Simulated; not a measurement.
# NbO3K, r2SCAN: a self-consistent calculation at fixed positions

Program: an electronic-structure code (development build), plane waves with its own PAW datasets. The cell is strained, with displaced atoms. It was generated, and needn't be a real material.

## Input

Lengths are in Å, energies in eV and positions fractional. Keys for the starting density, mixing and convergence are left out.

```yaml
crystal:
  lattice:
    - [3.885076, -0.009598, 0.019458]
    - [-0.009598, 3.873292, -0.027578]
    - [0.019784, -0.02804, 3.966741]
  atoms:
    - { symbol: Nb, position: [0.504767, 0.478627, 0.500434] }
    - { symbol: O, position: [0.491616, 0.525741, 0.02435] }
    - { symbol: K, position: [0.022515, 0.975045, 0.013993] }
    - { symbol: O, position: [0.50641, 0.023453, 0.56556] }
    - { symbol: O, position: [0.998714, 0.504913, 0.520438] }
kpoints:
  mp_grid: { grid: [5, 5, 5], shift: [0.5, 0.5, 0.0] }
magnetization:
  spin_polarized: false
scf:
  occupations: { method: gaussian, width: 0.0655 }
  lower_state_search: "off"
hamiltonian:
  pseudopotentials: { kind: paw }
  xc: r2scan
basis:
  ecutwfc: 500
```

## Result

- Free energy: -7817.4876 eV per cell, -1563.4975 eV per atom (its zero depends on the PAW datasets)
- Energy extrapolated to zero smearing: -7817.4876 eV per cell
- Valence electrons: 40
- k-points at the start of the run: 63
- Spin: not polarised

Electrons near each atom are the smooth valence density's integral over a sphere (radii in Å: Nb 1.40, O 0.95, K 1.40). The spheres may overlap, only waves up to 11 Å⁻¹ are summed, and the values aren't ionic charges.

| Atom | Electrons |
|---|---|
| Nb 1 | 12.42 |
| O 2 | 5.83 |
| K 3 | 7.98 |
| O 4 | 5.89 |
| O 5 | 5.85 |

Long-wave Fourier components of the smooth valence density, as the integral over the cell of the density times exp(-iG·r), in electrons:

| h k l | d, Å | Re | Im |
|---|---|---|---|
| 0 0 1 | 3.966 | -6.93 | 1.40 |
| 1 0 0 | 3.885 | -7.29 | -0.64 |
| 0 1 0 | 3.873 | -7.27 | 0.06 |
| 0 1 -1 | 2.791 | 6.39 | 1.31 |
| 1 0 1 | 2.789 | 5.95 | -2.18 |
| 1 0 -1 | 2.762 | 6.21 | -0.35 |
| 0 1 1 | 2.752 | 7.13 | 4.09 |
| 1 -1 0 | 2.749 | 5.99 | -2.10 |
| 1 1 0 | 2.736 | 6.32 | 1.15 |
| 1 -1 1 | 2.278 | 9.44 | -1.77 |
| 1 1 -1 | 2.255 | 9.61 | 1.20 |
| 1 1 1 | 2.249 | 8.90 | -4.23 |
| 1 -1 -1 | 2.242 | 8.86 | 3.66 |
| 0 0 2 | 1.983 | 14.5 | -4.49 |

This state isn't known to be the ground state.
